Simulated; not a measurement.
# Pb2Se2, r2SCAN0: a self-consistent calculation at fixed positions

Program: an electronic-structure code (development build), plane waves with its own PAW datasets. The cell is strained, with displaced atoms. It was generated, and needn't be a real material.

## Input

Lengths are in Å, energies in eV and positions fractional. Keys for the starting density, mixing and convergence are left out.

```yaml
crystal:
  lattice:
    - [-3.009618, 0.001138, 3.019912]
    - [3.014343, 0.002831, 3.024638]
    - [0.001693, 6.039888, 0.003968]
  atoms:
    - { symbol: Pb, position: [0.98881, 0.014655, 0.999123] }
    - { symbol: Pb, position: [0.517447, 0.484801, 0.51035] }
    - { symbol: Se, position: [0.00149, 0.004692, 0.49865] }
    - { symbol: Se, position: [0.508395, 0.50982, 0.996599] }
kpoints:
  mp_grid: { grid: [3, 3, 2], shift: [0, 0, 0] }
magnetization:
  spin_polarized: false
scf:
  occupations: { method: fermi_dirac }
hamiltonian:
  pseudopotentials: { kind: paw }
  xc: r2scan0
basis:
  ecutwfc: 500
```

## Result

The hybrid ran on the mesh above. Its free energy and density were then corrected to a 4×4×3 mesh, by adding the change that an r2SCAN run showed between the two meshes.

- Free energy: -34793.8895 eV per cell, -8698.4724 eV per atom (its zero depends on the PAW datasets)
- Valence electrons: 60
- k-points at the start of the run: 10
- Spin: not polarised

Electrons near each atom are the smooth valence density's integral over a sphere (radii in Å: Pb 1.40, Se 1.40). The spheres may overlap, only waves up to 11 Å⁻¹ are summed, and the values aren't ionic charges.

| Atom | Electrons |
|---|---|
| Pb 1 | 11.86 |
| Pb 2 | 11.87 |
| Se 3 | 15.07 |
| Se 4 | 15.07 |

Long-wave Fourier components of the smooth valence density, as its integral over the cell times exp(-iG·r), in electrons:

| h k l | d, Å | Re | Im |
|---|---|---|---|
| 0 0 1 | 6.040 | 0.02 | 1.00 |
| 0 1 0 | 4.270 | 0.02 | -1.41 |
| 1 0 0 | 4.263 | 0.05 | 2.32 |
| 0 1 1 | 3.489 | -6.84 | 0.26 |
| 0 1 -1 | 3.485 | -6.92 | 1.97 |
| 1 0 1 | 3.484 | -6.95 | -0.45 |
| 1 0 -1 | 3.482 | -6.79 | 1.26 |
| 1 1 0 | 3.022 | 36.9 | -1.97 |
| 0 0 2 | 3.020 | 36.9 | -0.21 |
| 1 -1 0 | 3.012 | 36.7 | 0.01 |
| 1 1 1 | 2.704 | -0.02 | -0.22 |
| 1 1 -1 | 2.701 | -0.08 | -1.42 |
| 1 -1 -1 | 2.696 | -0.02 | 1.68 |
| 1 -1 1 | 2.695 | 0.14 | 2.87 |

This state isn't known to be the ground state.
